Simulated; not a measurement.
# Pt3Ce3Mg3, a composed functional: a self-consistent calculation at fixed positions

Program: an electronic-structure code (development build), plane waves with its own PAW datasets. The cell matches entry 1534567 of the Crystallography Open Database, at 1.035 times its volume per atom.

## Input

Lengths are in Å, energies in eV and positions fractional. Keys for the starting density, mixing and convergence are left out.

```yaml
crystal:
  lattice:
    - [7.636958, 0.0, 0.0]
    - [-3.818479, 6.613805, 0.0]
    - [0.0, 0.0, 4.185751]
  atoms:
    - { symbol: Pt, position: [0.0, 0.0, 0.0] }
    - { symbol: Ce, position: [0.41444, 0.0, 0.0] }
    - { symbol: Ce, position: [0.58556, 0.58556, 0.0] }
    - { symbol: Ce, position: [0.0, 0.41444, 0.0] }
    - { symbol: Mg, position: [0.7612, 0.0, 0.5] }
    - { symbol: Mg, position: [0.2388, 0.2388, 0.5] }
    - { symbol: Mg, position: [0.0, 0.7612, 0.5] }
    - { symbol: Pt, position: [0.6667, 0.3333, 0.5] }
    - { symbol: Pt, position: [0.3333, 0.6667, 0.5] }
kpoints:
  mp_grid: { grid: [3, 3, 4], shift: [0.0, 0.0, 0.5] }
magnetization:
  spin_polarized: false
scf:
  occupations: { method: fermi_dirac }
  lower_state_search: "off"
hamiltonian:
  pseudopotentials: { kind: paw }
  xc:
    exchange: { pbe: { weight: 1.0, kappa: 0.515, mu: 0.2534 } }
    correlation: pbesol
basis:
  ecutwfc: 420
```

## Result

- Free energy: -63329.5863 eV per cell, -7036.6207 eV per atom (its zero depends on the PAW datasets)
- Energy extrapolated to zero smearing: -63329.2058 eV per cell
- Valence electrons: 120
- k-points at the start of the run: 8
- Spin: not polarised

Electrons near each atom are the smooth valence density's integral over a sphere (radii in Å: Pt 1.40, Ce 1.40, Mg 1.40). The spheres may overlap, only waves up to 11 Å⁻¹ are summed, and the values aren't ionic charges.

| Atom | Electrons |
|---|---|
| Pt 1 | 17.00 |
| Ce 2 | 9.31 |
| Ce 3 | 9.31 |
| Ce 4 | 9.31 |
| Mg 5 | 9.05 |
| Mg 6 | 9.05 |
| Mg 7 | 9.05 |
| Pt 8 | 16.96 |
| Pt 9 | 16.96 |

Long-wave Fourier components of the smooth valence density, as its integral over the cell times exp(-iG·r), in electrons:

| h k l | d, Å | Re | Im |
|---|---|---|---|
| 1 0 0 | 6.614 | 3.52 | 0.00 |
| 0 1 0 | 6.614 | 3.52 | 0.00 |
| 1 -1 0 | 6.614 | 3.50 | 0.00 |
| 0 0 1 | 4.186 | -17.0 | 0.00 |
| 1 1 0 | 3.818 | 24.7 | 2.41 |
| 2 -1 0 | 3.818 | 24.7 | -2.41 |
| 1 -2 0 | 3.818 | 24.7 | 2.41 |
| 0 1 1 | 3.537 | 12.1 | 0.00 |
| 0 1 -1 | 3.537 | 12.1 | 0.00 |
| 1 0 1 | 3.537 | 12.1 | 0.00 |
| 1 0 -1 | 3.537 | 12.1 | 0.00 |
| 1 -1 1 | 3.537 | 12.1 | 0.00 |
| 1 -1 -1 | 3.537 | 12.1 | 0.00 |
| 2 0 0 | 3.307 | 3.14 | 0.00 |

This state isn't known to be the ground state.
